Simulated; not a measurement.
# CH4, r2SCAN: a self-consistent calculation at fixed positions

Program: an electronic-structure code (development build), plane waves with its own PAW datasets. The system is an isolated atom, molecule or cluster in a periodic box.

## Input

Lengths are in Å, energies in eV and positions fractional. Keys for the starting density, mixing and convergence are left out.

```yaml
crystal:
  lattice:
    - [10.111853, 0.0, 0.0]
    - [0.0, 10.15986, 0.0]
    - [0.0, 0.0, 10.018122]
  atoms:
    - { symbol: C, position: [0.517494187, 0.500427325, 0.526509486] }
    - { symbol: H, position: [0.544026267, 0.587377018, 0.581539159] }
    - { symbol: H, position: [0.585418035, 0.412622982, 0.551050112] }
    - { symbol: H, position: [0.529857686, 0.528180109, 0.418460841] }
    - { symbol: H, position: [0.414581965, 0.47363257, 0.555368923] }
kpoints:
  mp_grid: { grid: [1, 1, 1], shift: [0.0, 0.0, 0.0] }
magnetization:
  spin_polarized: false
scf:
  occupations: { method: fixed }
  lower_state_search: "off"
hamiltonian:
  pseudopotentials: { kind: paw }
  xc: r2scan
basis:
  ecutwfc: 500
```

## Result

- Free energy: -316.5610 eV per cell, -63.3122 eV per atom (its zero depends on the PAW datasets)
- Valence electrons: 8
- k-points at the start of the run: 1
- Spin: not polarised

Electrons near each atom are the smooth valence density's integral over a sphere (radii in Å: C 1.06, H 0.66). The spheres may overlap, only waves up to 11 Å⁻¹ are summed, and the values aren't ionic charges.

| Atom | Electrons |
|---|---|
| C 1 | 4.49 |
| H 2 | 0.90 |
| H 3 | 0.80 |
| H 4 | 0.83 |
| H 5 | 0.85 |

Long-wave Fourier components of the smooth valence density, as its integral over the cell times exp(-iG·r), in electrons:

| h k l | d, Å | Re | Im |
|---|---|---|---|
| 0 1 0 | 10.160 | -7.37 | 0.02 |
| 1 0 0 | 10.112 | -7.32 | 0.86 |
| 0 0 1 | 10.018 | -7.26 | 1.26 |
| 1 1 0 | 7.167 | 6.76 | -0.81 |
| 1 -1 0 | 7.167 | 6.75 | -0.66 |
| 0 1 1 | 7.133 | 6.73 | -1.08 |
| 0 1 -1 | 7.133 | 6.66 | 1.13 |
| 1 0 1 | 7.117 | 6.55 | -1.88 |
| 1 0 -1 | 7.117 | 6.75 | 0.35 |
| 1 1 1 | 5.829 | -6.11 | 1.67 |
| 1 1 -1 | 5.829 | -6.22 | -0.30 |
| 1 -1 1 | 5.829 | -6.05 | 1.61 |
| 1 -1 -1 | 5.829 | -6.22 | -0.36 |
| 0 2 0 | 5.080 | 5.77 | -0.03 |

This state isn't known to be the ground state.
